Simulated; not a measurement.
# AgSc2Sb4, a composed functional: a self-consistent calculation at fixed positions

Program: an electronic-structure code (development build), plane waves with its own PAW datasets. The cell is a crystal's, with a point defect. It was generated, and needn't be a real material.

## Input

Lengths are in Å, energies in eV and positions fractional. Keys for the starting density, mixing and convergence are left out.

```yaml
crystal:
  lattice:
    - [4.214554, -0.000462, -0.003165]
    - [-0.000462, 4.216443, -0.002863]
    - [-0.007832, -0.007084, 10.426193]
  atoms:
    - { symbol: Ag, position: [0.792938, 0.242352, 0.006356] }
    - { symbol: Sc, position: [0.268944, 0.259977, 0.761042] }
    - { symbol: Sc, position: [0.747472, 0.738645, 0.227177] }
    - { symbol: Sb, position: [0.249169, 0.302242, 0.322363] }
    - { symbol: Sb, position: [0.764444, 0.734616, 0.668073] }
    - { symbol: Sb, position: [0.732047, 0.251807, 0.50762] }
    - { symbol: Sb, position: [0.264968, 0.716644, 0.504532] }
kpoints:
  mp_grid: { grid: [4, 4, 2], shift: [0.0, 0.0, 0.0] }
magnetization:
  spin_polarized: false
scf:
  occupations: { method: fermi_dirac }
  lower_state_search: "off"
hamiltonian:
  pseudopotentials: { kind: paw }
  xc:
    exchange: { pbe: { weight: 1.0, kappa: 1.103, mu: 0.2696 } }
    correlation: { pbe: { weight: 1.0, beta: 0.0361 } }
basis:
  ecutwfc: 420
```

## Result

- Free energy: -38157.7124 eV per cell, -5451.1018 eV per atom (its zero depends on the PAW datasets)
- Energy extrapolated to zero smearing: -38157.6266 eV per cell
- Valence electrons: 101
- k-points at the start of the run: 20
- Spin: not polarised

Electrons near each atom are the smooth valence density's integral over a sphere (radii in Å: Ag 1.40, Sc 1.40, Sb 1.40). The spheres may overlap, only waves up to 11 Å⁻¹ are summed, and the values aren't ionic charges.

| Atom | Electrons |
|---|---|
| Ag 1 | 17.93 |
| Sc 2 | 9.39 |
| Sc 3 | 9.37 |
| Sb 4 | 13.40 |
| Sb 5 | 13.49 |
| Sb 6 | 13.46 |
| Sb 7 | 13.51 |

Long-wave Fourier components of the smooth valence density, as its integral over the cell times exp(-iG·r), in electrons:

| h k l | d, Å | Re | Im |
|---|---|---|---|
| 0 0 1 | 10.426 | -21.1 | 0.03 |
| 0 0 2 | 5.213 | 9.75 | -5.28 |
| 0 1 0 | 4.216 | -7.52 | -15.1 |
| 1 0 0 | 4.215 | 1.78 | 14.7 |
| 0 1 -1 | 3.911 | 8.80 | -17.0 |
| 1 0 -1 | 3.909 | 9.20 | 14.6 |
| 0 1 1 | 3.907 | 1.13 | -12.6 |
| 1 0 1 | 3.905 | 1.96 | 14.1 |
| 0 0 3 | 3.475 | 9.60 | 1.90 |
| 0 1 -2 | 3.280 | -14.6 | -11.2 |
| 1 0 -2 | 3.280 | -17.8 | 14.9 |
| 0 1 2 | 3.276 | 18.4 | -14.1 |
| 1 0 2 | 3.275 | 21.8 | 13.1 |
| 1 -1 0 | 2.981 | 0.30 | 6.02 |

This state isn't known to be the ground state.
